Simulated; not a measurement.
# H3LiEu, PBE +U: a self-consistent calculation at fixed positions

Program: an electronic-structure code (development build), plane waves with its own PAW datasets. The cell is strained, with displaced atoms. It was generated, and needn't be a real material.

## Input

Lengths are in Å, energies in eV and positions fractional. Keys for the starting density, mixing and convergence are left out.

```yaml
crystal:
  lattice:
    - [3.904295, 0.005116, 0.04705]
    - [0.005116, 3.777714, -0.057857]
    - [0.04705, -0.057857, 3.751767]
  atoms:
    - { symbol: H, position: [0.506958, 0.997946, 0.022408] }
    - { symbol: H, position: [0.020814, 0.5193, 0.996157] }
    - { symbol: H, position: [0.015217, 0.998872, 0.492259] }
    - { symbol: Li, position: [0.010211, 0.995606, 0.031113] }
    - { symbol: Eu, position: [0.519467, 0.504782, 0.49986] }
kpoints:
  mp_grid: { grid: [5, 5, 5], shift: [0.0, 0.0, 0.0] }
magnetization:
  spin_polarized: true
scf:
  occupations: { method: tetrahedron }
hamiltonian:
  pseudopotentials: { kind: paw }
  xc: pbe
  hubbard:
    projectors: all-electron-ortho-atomic
    sites: [{ species: Eu, l: f, u: 7.73, j: 0.81 }]
basis:
  ecutwfc: 420
```

## Result

- Free energy: -9021.0013 eV per cell, -1804.2003 eV per atom (its zero depends on the PAW datasets)
- Valence electrons: 23
- k-points at the start of the run: 63
- Spin: collinear
- Total spin moment of the cell: about 7.0 μB

Electrons near each atom are the smooth valence density's integral over a sphere (radii in Å: H 0.66, Li 1.40, Eu 1.40). The spheres may overlap, only waves up to 11 Å⁻¹ are summed, and the values aren't ionic charges. The spin moments are the program's own, from other spheres that don't overlap.

| Atom | Electrons | Spin moment, μB |
|---|---|---|
| H 1 | 0.64 | -0.02 |
| H 2 | 0.65 | -0.02 |
| H 3 | 0.65 | -0.02 |
| Li 4 | 3.13 | 0.00 |
| Eu 5 | 14.83 | 6.79 |

Eigenvalues of the Hubbard occupation matrices (spin up; spin down):

- Eu 5 4f: 0.99 0.99 0.99 0.99 1.00 1.00 1.00; 0.00 0.00 0.00 0.00 0.00 0.00 0.00

Long-wave Fourier components of the smooth valence density, as its integral over the cell times exp(-iG·r), in electrons:

| h k l | d, Å | Re | Im |
|---|---|---|---|
| 1 0 0 | 3.903 | -8.69 | 1.15 |
| 0 1 0 | 3.776 | -8.58 | 0.54 |
| 0 0 1 | 3.750 | -8.60 | -0.58 |
| 1 0 1 | 2.738 | 9.99 | -1.47 |
| 1 1 0 | 2.719 | 9.96 | -1.28 |
| 1 -1 0 | 2.710 | 9.97 | -1.01 |
| 0 1 -1 | 2.703 | 9.93 | 0.38 |
| 1 0 -1 | 2.671 | 9.80 | -0.93 |
| 0 1 1 | 2.621 | 9.67 | -0.61 |
| 1 -1 1 | 2.238 | -7.36 | 0.34 |
| 1 1 -1 | 2.206 | -7.08 | 1.50 |
| 1 1 1 | 2.196 | -7.05 | 0.94 |
| 1 -1 -1 | 2.156 | -6.87 | 0.85 |
| 2 0 0 | 1.952 | 8.46 | -1.84 |

This state isn't known to be the ground state.
